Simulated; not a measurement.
# GeBaP2O8, PBE: a self-consistent calculation at fixed positions

Program: an electronic-structure code (development build), plane waves with its own PAW datasets. The cell matches entry 1563126 of the Crystallography Open Database, at 0.993 times its volume per atom.

## Input

Lengths are in Å, energies in eV and positions fractional. Keys for the starting density, mixing and convergence are left out.

```yaml
crystal:
  lattice:
    - [3.973686, 2.531566, 0.0]
    - [3.973686, -2.531566, 0.0]
    - [0.66455, 0.0, -7.666749]
  atoms:
    - { symbol: Ge, position: [0.0, 0.0, 0.0] }
    - { symbol: Ba, position: [0.0, 0.0, 0.5] }
    - { symbol: P, position: [0.36962, 0.36962, 0.80495] }
    - { symbol: P, position: [0.63038, 0.63038, 0.19505] }
    - { symbol: O, position: [0.2314, 0.2314, 0.9527] }
    - { symbol: O, position: [0.7686, 0.7686, 0.0473] }
    - { symbol: O, position: [0.3175, 0.3175, 0.6172] }
    - { symbol: O, position: [0.6825, 0.6825, 0.3828] }
    - { symbol: O, position: [0.7288, 0.2294, 0.826] }
    - { symbol: O, position: [0.7706, 0.2712, 0.174] }
    - { symbol: O, position: [0.2712, 0.7706, 0.174] }
    - { symbol: O, position: [0.2294, 0.7288, 0.826] }
kpoints:
  mp_grid: { grid: [4, 4, 3], shift: [0.0, 0.0, 0.0] }
magnetization:
  spin_polarized: false
scf:
  occupations: { method: fermi_dirac }
  lower_state_search: "off"
hamiltonian:
  pseudopotentials: { kind: paw }
  xc: pbe
basis:
  ecutwfc: 420
```

## Result

- Free energy: -16303.2600 eV per cell, -1358.6050 eV per atom (its zero depends on the PAW datasets)
- Energy extrapolated to zero smearing: -16303.2600 eV per cell
- Valence electrons: 82
- k-points at the start of the run: 17
- Spin: not polarised

Electrons near each atom are the smooth valence density's integral over a sphere (radii in Å: Ge 1.40, Ba 1.40, P 1.39, O 0.95). The spheres may overlap, only waves up to 11 Å⁻¹ are summed, and the values aren't ionic charges.

| Atom | Electrons |
|---|---|
| Ge 1 | 14.74 |
| Ba 2 | 7.33 |
| P 3 | 9.81 |
| P 4 | 9.81 |
| O 5 | 6.00 |
| O 6 | 6.00 |
| O 7 | 5.87 |
| O 8 | 5.87 |
| O 9 | 5.96 |
| O 10 | 5.96 |
| O 11 | 5.96 |
| O 12 | 5.96 |

Long-wave Fourier components of the smooth valence density, as its integral over the cell times exp(-iG·r), in electrons:

| h k l | d, Å | Re | Im |
|---|---|---|---|
| 0 0 1 | 7.667 | 20.5 | 0.00 |
| 0 1 0 | 4.266 | 9.78 | 0.00 |
| 1 0 0 | 4.266 | 9.78 | 0.00 |
| 1 1 0 | 3.959 | 18.4 | 0.00 |
| 0 0 2 | 3.833 | 9.62 | 0.00 |
| 0 1 1 | 3.803 | 21.2 | 0.00 |
| 1 0 1 | 3.803 | 21.2 | 0.00 |
| 0 1 -1 | 3.656 | -3.23 | 0.00 |
| 1 0 -1 | 3.656 | -3.23 | 0.00 |
| 1 1 1 | 3.648 | -3.01 | 0.00 |
| 1 1 -1 | 3.400 | 22.2 | 0.00 |
| 0 1 2 | 2.920 | 12.6 | 0.00 |
| 1 0 2 | 2.920 | 12.6 | 0.00 |
| 1 1 2 | 2.881 | -2.64 | 0.00 |

This state isn't known to be the ground state.
